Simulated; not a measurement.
# Pt4Zr4Sn4, r2SCAN: a self-consistent calculation at fixed positions

Program: an electronic-structure code (development build), plane waves with its own PAW datasets. The cell is a slab in vacuum. It was generated, and needn't be a real material.

## Input

Lengths are in Å, energies in eV and positions fractional. Keys for the starting density, mixing and convergence are left out.

```yaml
crystal:
  lattice:
    - [4.186173, 0.0, 0.0]
    - [-0.203945, -7.928036, 0.0]
    - [0.0, 0.0, 23.20210607]
  atoms:
    - { symbol: Pt, position: [0.269345, 0.956369, 0.51625828] }
    - { symbol: Pt, position: [0.761637, 0.455356, 0.58223033] }
    - { symbol: Pt, position: [0.242995, 0.560804, 0.36634605] }
    - { symbol: Pt, position: [0.747648, 0.071913, 0.42937503] }
    - { symbol: Zr, position: [0.271276, 0.327694, 0.48173186] }
    - { symbol: Zr, position: [0.776784, 0.842858, 0.61489316] }
    - { symbol: Zr, position: [0.261392, 0.202676, 0.63365395] }
    - { symbol: Zr, position: [0.755568, 0.693651, 0.46559238] }
    - { symbol: Sn, position: [0.26199, 0.643932, 0.54854724] }
    - { symbol: Sn, position: [0.759875, 0.145286, 0.54766468] }
    - { symbol: Sn, position: [0.257632, 0.8772, 0.39986933] }
    - { symbol: Sn, position: [0.759754, 0.380378, 0.39571976] }
kpoints:
  mp_grid: { grid: [4, 3, 1], shift: [0.5, 0.0, 0.0] }
magnetization:
  spin_polarized: false
scf:
  occupations: { method: fermi_dirac }
  lower_state_search: "off"
hamiltonian:
  pseudopotentials: { kind: paw }
  xc: r2scan
efield:
  axis: 3
  dipole_correction: true
basis:
  ecutwfc: 500
```

## Result

- Free energy: -91082.5360 eV per cell, -7590.2113 eV per atom (its zero depends on the PAW datasets)
- Energy extrapolated to zero smearing: -91082.3621 eV per cell
- Valence electrons: 176
- k-points at the start of the run: 6
- Spin: not polarised

Electrons near each atom are the smooth valence density's integral over a sphere (radii in Å: Pt 1.40, Zr 1.40, Sn 1.40). The spheres may overlap, only waves up to 11 Å⁻¹ are summed, and the values aren't ionic charges.

| Atom | Electrons |
|---|---|
| Pt 1 | 17.12 |
| Pt 2 | 17.02 |
| Pt 3 | 16.97 |
| Pt 4 | 17.08 |
| Zr 5 | 9.91 |
| Zr 6 | 9.77 |
| Zr 7 | 9.74 |
| Zr 8 | 9.93 |
| Sn 9 | 12.62 |
| Sn 10 | 12.67 |
| Sn 11 | 12.39 |
| Sn 12 | 12.53 |

Long-wave Fourier components of the smooth valence density, as its integral over the cell times exp(-iG·r), in electrons:

| h k l | d, Å | Re | Im |
|---|---|---|---|
| 0 0 1 | 23.202 | -150 | -5.97 |
| 0 0 2 | 11.601 | 86.1 | 7.57 |
| 0 1 0 | 7.928 | -0.41 | -1.74 |
| 0 0 3 | 7.734 | -17.4 | -2.85 |
| 0 1 1 | 7.502 | 2.76 | 7.92 |
| 0 1 -1 | 7.502 | -8.89 | -4.99 |
| 0 1 2 | 6.546 | 4.39 | -5.34 |
| 0 1 -2 | 6.546 | 17.5 | 3.81 |
| 0 0 4 | 5.801 | -26.9 | -6.36 |
| 0 1 3 | 5.536 | -16.0 | -6.44 |
| 0 1 -3 | 5.536 | -19.0 | 6.12 |
| 0 1 4 | 4.681 | 23.4 | 19.6 |
| 0 1 -4 | 4.681 | 12.6 | -17.0 |
| 0 0 5 | 4.640 | 36.8 | 15.5 |

This state isn't known to be the ground state.
